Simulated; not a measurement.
# As4Sc2, PBE: a self-consistent calculation at fixed positions

Program: an electronic-structure code (development build), plane waves with its own PAW datasets. The cell is a known structure type with other elements put in, then strained and with its atoms displaced. It was generated, and needn't be a real material.

## Input

Lengths are in Å, energies in eV and positions fractional. Keys for the starting density, mixing and convergence are left out.

```yaml
crystal:
  lattice:
    - [0.05424, 4.361171, -0.010656]
    - [6.918206, -2.092502, 0.065979]
    - [-0.03866, 0.01103, -4.283327]
  atoms:
    - { symbol: As, position: [0.256655, 0.387594, 0.492264] }
    - { symbol: As, position: [0.792291, 0.582042, 0.52734] }
    - { symbol: Sc, position: [0.378518, 0.683517, 0.010895] }
    - { symbol: Sc, position: [0.604216, 0.286662, 0.02785] }
    - { symbol: As, position: [0.484239, 0.994224, 0.470499] }
    - { symbol: As, position: [0.999415, 0.989392, 0.99305] }
kpoints:
  mp_grid: { grid: [4, 3, 4], shift: [0.5, 0.5, 0.5] }
magnetization:
  spin_polarized: false
scf:
  occupations: { method: fermi_dirac, width: 0.1325 }
  lower_state_search: "off"
hamiltonian:
  pseudopotentials: { kind: paw }
  xc: pbe
basis:
  ecutwfc: 420
```

## Result

- Free energy: -23699.4214 eV per cell, -3949.9036 eV per atom (its zero depends on the PAW datasets)
- Energy extrapolated to zero smearing: -23699.3645 eV per cell
- Valence electrons: 82
- k-points at the start of the run: 24
- Spin: not polarised

Electrons near each atom are the smooth valence density's integral over a sphere (radii in Å: As 1.40, Sc 1.40). The spheres may overlap, only waves up to 11 Å⁻¹ are summed, and the values aren't ionic charges.

| Atom | Electrons |
|---|---|
| As 1 | 14.14 |
| As 2 | 14.09 |
| Sc 3 | 9.38 |
| Sc 4 | 9.47 |
| As 5 | 13.87 |
| As 6 | 13.83 |

Long-wave Fourier components of the smooth valence density, as its integral over the cell times exp(-iG·r), in electrons:

| h k l | d, Å | Re | Im |
|---|---|---|---|
| 0 1 0 | 6.943 | -1.01 | -1.31 |
| 0 0 1 | 4.283 | -7.96 | -2.21 |
| 1 0 0 | 4.190 | -9.35 | -2.20 |
| 1 -1 0 | 4.130 | 5.25 | -4.11 |
| 0 1 -1 | 3.675 | 15.9 | 4.18 |
| 0 1 1 | 3.616 | 11.7 | -0.54 |
| 0 2 0 | 3.471 | 18.1 | 1.59 |
| 1 1 0 | 3.214 | -2.57 | 1.86 |
| 1 -2 0 | 3.135 | -4.69 | 2.96 |
| 1 0 -1 | 2.995 | 10.2 | -3.08 |
| 1 0 1 | 2.995 | 6.27 | 4.89 |
| 1 -1 1 | 2.989 | 7.29 | 5.43 |
| 1 -1 -1 | 2.958 | 4.65 | -0.53 |
| 0 2 -1 | 2.721 | -17.1 | -3.13 |

This state isn't known to be the ground state.
